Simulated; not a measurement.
# Cu4Sb4S8, r2SCAN: a self-consistent calculation at fixed positions

Program: an electronic-structure code (development build), plane waves with its own PAW datasets. The cell matches entry 9008011 of the Crystallography Open Database, at 0.990 times its volume per atom.

## Input

Lengths are in Å, energies in eV and positions fractional. Keys for the starting density, mixing and convergence are left out.

```yaml
crystal:
  lattice:
    - [5.9992958, 0.0, 0.0]
    - [0.0, 3.77796186, 0.0]
    - [0.0, 0.0, 14.43518268]
  atoms:
    - { symbol: Cu, position: [0.75, 0.75, 0.175] }
    - { symbol: Cu, position: [0.75, 0.25, 0.675] }
    - { symbol: Cu, position: [0.25, 0.75, 0.325] }
    - { symbol: Cu, position: [0.25, 0.25, 0.825] }
    - { symbol: Sb, position: [0.228, 0.25, 0.0625] }
    - { symbol: Sb, position: [0.272, 0.75, 0.5625] }
    - { symbol: Sb, position: [0.728, 0.25, 0.4375] }
    - { symbol: Sb, position: [0.772, 0.75, 0.9375] }
    - { symbol: S, position: [0.625, 0.25, 0.097] }
    - { symbol: S, position: [0.875, 0.75, 0.597] }
    - { symbol: S, position: [0.125, 0.25, 0.403] }
    - { symbol: S, position: [0.375, 0.75, 0.903] }
    - { symbol: S, position: [0.125, 0.75, 0.175] }
    - { symbol: S, position: [0.375, 0.25, 0.675] }
    - { symbol: S, position: [0.625, 0.75, 0.325] }
    - { symbol: S, position: [0.875, 0.25, 0.825] }
kpoints:
  mp_grid: { grid: [3, 5, 2], shift: [0.0, 0.0, 0.0] }
magnetization:
  spin_polarized: false
scf:
  occupations: { method: methfessel_paxton, width: 0.031 }
  lower_state_search: "off"
hamiltonian:
  pseudopotentials: { kind: paw }
  xc: r2scan
basis:
  ecutwfc: 500
```

## Result

- Free energy: -59772.9802 eV per cell, -3735.8113 eV per atom (its zero depends on the PAW datasets)
- Energy extrapolated to zero smearing: -59772.9802 eV per cell
- Valence electrons: 184
- k-points at the start of the run: 12
- Spin: not polarised

Electrons near each atom are the smooth valence density's integral over a sphere (radii in Å: Cu 1.40, Sb 1.40, S 1.32). The spheres may overlap, only waves up to 11 Å⁻¹ are summed, and the values aren't ionic charges.

| Atom | Electrons |
|---|---|
| Cu 1 | 18.79 |
| Cu 2 | 18.79 |
| Cu 3 | 18.79 |
| Cu 4 | 18.79 |
| Sb 5 | 12.98 |
| Sb 6 | 12.98 |
| Sb 7 | 12.98 |
| Sb 8 | 12.98 |
| S 9 | 5.43 |
| S 10 | 5.43 |
| S 11 | 5.43 |
| S 12 | 5.43 |
| S 13 | 5.46 |
| S 14 | 5.46 |
| S 15 | 5.46 |
| S 16 | 5.46 |

Long-wave Fourier components of the smooth valence density, as its integral over the cell times exp(-iG·r), in electrons:

| h k l | d, Å | Re | Im |
|---|---|---|---|
| 0 0 2 | 7.218 | -9.74 | 0.00 |
| 1 0 1 | 5.540 | 1.38 | 0.00 |
| 1 0 -1 | 5.540 | 1.38 | 0.00 |
| 1 0 2 | 4.614 | 23.9 | 0.00 |
| 1 0 -2 | 4.614 | -23.9 | 0.00 |
| 1 0 3 | 3.754 | -4.96 | 0.00 |
| 1 0 -3 | 3.754 | -4.96 | 0.00 |
| 0 1 1 | 3.655 | 45.1 | 0.00 |
| 0 1 -1 | 3.655 | -45.1 | 0.00 |
| 0 0 4 | 3.609 | -33.7 | 0.00 |
| 1 1 1 | 3.121 | -50.1 | 0.00 |
| 1 1 -1 | 3.121 | -50.1 | 0.00 |
| 1 -1 1 | 3.121 | 50.1 | 0.00 |
| 1 -1 -1 | 3.121 | 50.1 | 0.00 |

This state isn't known to be the ground state.
